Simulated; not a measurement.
# NaBiRb2Cl6, a composed functional: a self-consistent calculation at fixed positions

Program: an electronic-structure code (development build), plane waves with its own PAW datasets. The cell is a known structure type with other elements put in, then strained and with its atoms displaced. It was generated, and needn't be a real material.

## Input

Lengths are in Å, energies in eV and positions fractional. Keys for the starting density, mixing and convergence are left out.

```yaml
crystal:
  lattice:
    - [-0.019591, 5.358258, 5.386237]
    - [5.121951, 0.160423, 5.206222]
    - [5.289979, 5.346271, -0.007604]
  atoms:
    - { symbol: Na, position: [0.010578, 0.015351, 0.984878] }
    - { symbol: Bi, position: [0.509656, 0.510828, 0.469874] }
    - { symbol: Rb, position: [0.244453, 0.225509, 0.285677] }
    - { symbol: Rb, position: [0.749168, 0.743425, 0.75784] }
    - { symbol: Cl, position: [0.726422, 0.260314, 0.266431] }
    - { symbol: Cl, position: [0.260423, 0.736879, 0.269482] }
    - { symbol: Cl, position: [0.23439, 0.775131, 0.7547] }
    - { symbol: Cl, position: [0.742126, 0.260728, 0.756095] }
    - { symbol: Cl, position: [0.241367, 0.29517, 0.720398] }
    - { symbol: Cl, position: [0.73606, 0.7669, 0.240717] }
kpoints:
  mp_grid: { grid: [3, 3, 3], shift: [0.0, 0.0, 0.5] }
magnetization:
  spin_polarized: false
scf:
  occupations: { method: gaussian, width: 0.016 }
  lower_state_search: "off"
hamiltonian:
  pseudopotentials: { kind: paw }
  xc: { exchange: r2scan, correlation: pbesol }
basis:
  ecutwfc: 500
```

## Result

- Free energy: -27022.2548 eV per cell, -2702.2255 eV per atom (its zero depends on the PAW datasets)
- Energy extrapolated to zero smearing: -27022.2548 eV per cell
- Valence electrons: 84
- k-points at the start of the run: 14
- Spin: not polarised

Electrons near each atom are the smooth valence density's integral over a sphere (radii in Å: Na 1.40, Bi 1.40, Rb 1.40, Cl 1.28). The spheres may overlap, only waves up to 11 Å⁻¹ are summed, and the values aren't ionic charges.

| Atom | Electrons |
|---|---|
| Na 1 | 8.37 |
| Bi 2 | 12.81 |
| Rb 3 | 7.44 |
| Rb 4 | 7.44 |
| Cl 5 | 6.36 |
| Cl 6 | 6.36 |
| Cl 7 | 6.28 |
| Cl 8 | 6.27 |
| Cl 9 | 6.30 |
| Cl 10 | 6.29 |

Long-wave Fourier components of the smooth valence density, as its integral over the cell times exp(-iG·r), in electrons:

| h k l | d, Å | Re | Im |
|---|---|---|---|
| 1 0 0 | 6.154 | -5.20 | 0.11 |
| 0 0 1 | 6.139 | -6.98 | -1.11 |
| 1 1 1 | 6.125 | -4.33 | -1.03 |
| 0 1 0 | 5.881 | -4.69 | 0.29 |
| 1 1 0 | 5.295 | 17.7 | -2.79 |
| 1 0 1 | 5.268 | 17.5 | 7.12 |
| 0 1 1 | 5.212 | 17.6 | 2.27 |
| 2 1 1 | 3.799 | 18.1 | -0.16 |
| 1 0 -1 | 3.784 | 17.7 | -2.51 |
| 1 1 2 | 3.760 | 17.7 | 4.64 |
| 0 1 -1 | 3.674 | 17.6 | 0.23 |
| 1 -1 0 | 3.652 | 17.7 | -0.15 |
| 1 2 1 | 3.649 | 17.9 | 2.14 |
| 2 1 0 | 3.241 | -2.50 | -0.22 |

This state isn't known to be the ground state.
